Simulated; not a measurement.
# DyNi5, a composed functional: a self-consistent calculation at fixed positions

Program: an electronic-structure code (development build), plane waves with its own PAW datasets. The cell is a known structure type with other elements put in, at an estimated volume. It was generated, and needn't be a real material.

## Input

Lengths are in Å, energies in eV and positions fractional. Keys for the starting density, mixing and convergence are left out.

```yaml
crystal:
  lattice:
    - [2.468331, 4.275273, 0.0]
    - [-2.468331, 4.275273, 0.0]
    - [0.0, 0.0, 3.926974]
  atoms:
    - { symbol: Dy, position: [0.0, 0.0, 0.0] }
    - { symbol: Ni, position: [0.3333, 0.3334, 0.0] }
    - { symbol: Ni, position: [0.6666, 0.6667, 0.0] }
    - { symbol: Ni, position: [0.5, 0.5, 0.5] }
    - { symbol: Ni, position: [0.5, 0.0, 0.5] }
    - { symbol: Ni, position: [0.0, 0.5, 0.5] }
kpoints:
  mp_grid: { grid: [4, 4, 5], shift: [0.0, 0.0, 0.5] }
magnetization:
  spin_polarized: false
scf:
  occupations: { method: fermi_dirac }
  lower_state_search: "off"
hamiltonian:
  pseudopotentials: { kind: paw }
  xc: { exchange: slater, correlation: pbe }
basis:
  ecutwfc: 420
```

## Result

- Free energy: -39027.2568 eV per cell, -6504.5428 eV per atom (its zero depends on the PAW datasets)
- Energy extrapolated to zero smearing: -39026.7260 eV per cell
- Valence electrons: 110
- k-points at the start of the run: 21
- Spin: not polarised

Electrons near each atom are the smooth valence density's integral over a sphere (radii in Å: Dy 1.40, Ni 1.38). The spheres may overlap, only waves up to 11 Å⁻¹ are summed, and the values aren't ionic charges.

| Atom | Electrons |
|---|---|
| Dy 1 | 17.88 |
| Ni 2 | 17.87 |
| Ni 3 | 17.87 |
| Ni 4 | 17.88 |
| Ni 5 | 17.88 |
| Ni 6 | 17.88 |

Long-wave Fourier components of the smooth valence density, as its integral over the cell times exp(-iG·r), in electrons:

| h k l | d, Å | Re | Im |
|---|---|---|---|
| 0 1 0 | 4.275 | -15.6 | 0.00 |
| 1 0 0 | 4.275 | -15.6 | 0.00 |
| 1 1 0 | 4.275 | -15.5 | 0.00 |
| 0 0 1 | 3.927 | -0.20 | 0.00 |
| 0 1 1 | 2.892 | 12.3 | 0.00 |
| 0 1 -1 | 2.892 | 12.3 | 0.00 |
| 1 0 1 | 2.892 | 12.3 | 0.00 |
| 1 0 -1 | 2.892 | 12.3 | 0.00 |
| 1 1 1 | 2.892 | 12.3 | 0.00 |
| 1 1 -1 | 2.892 | 12.3 | 0.00 |
| 1 -1 0 | 2.468 | 22.8 | 0.02 |
| 1 2 0 | 2.468 | 22.8 | -0.01 |
| 2 1 0 | 2.468 | 22.8 | 0.01 |
| 0 2 0 | 2.138 | 31.2 | 0.01 |

This state isn't known to be the ground state.
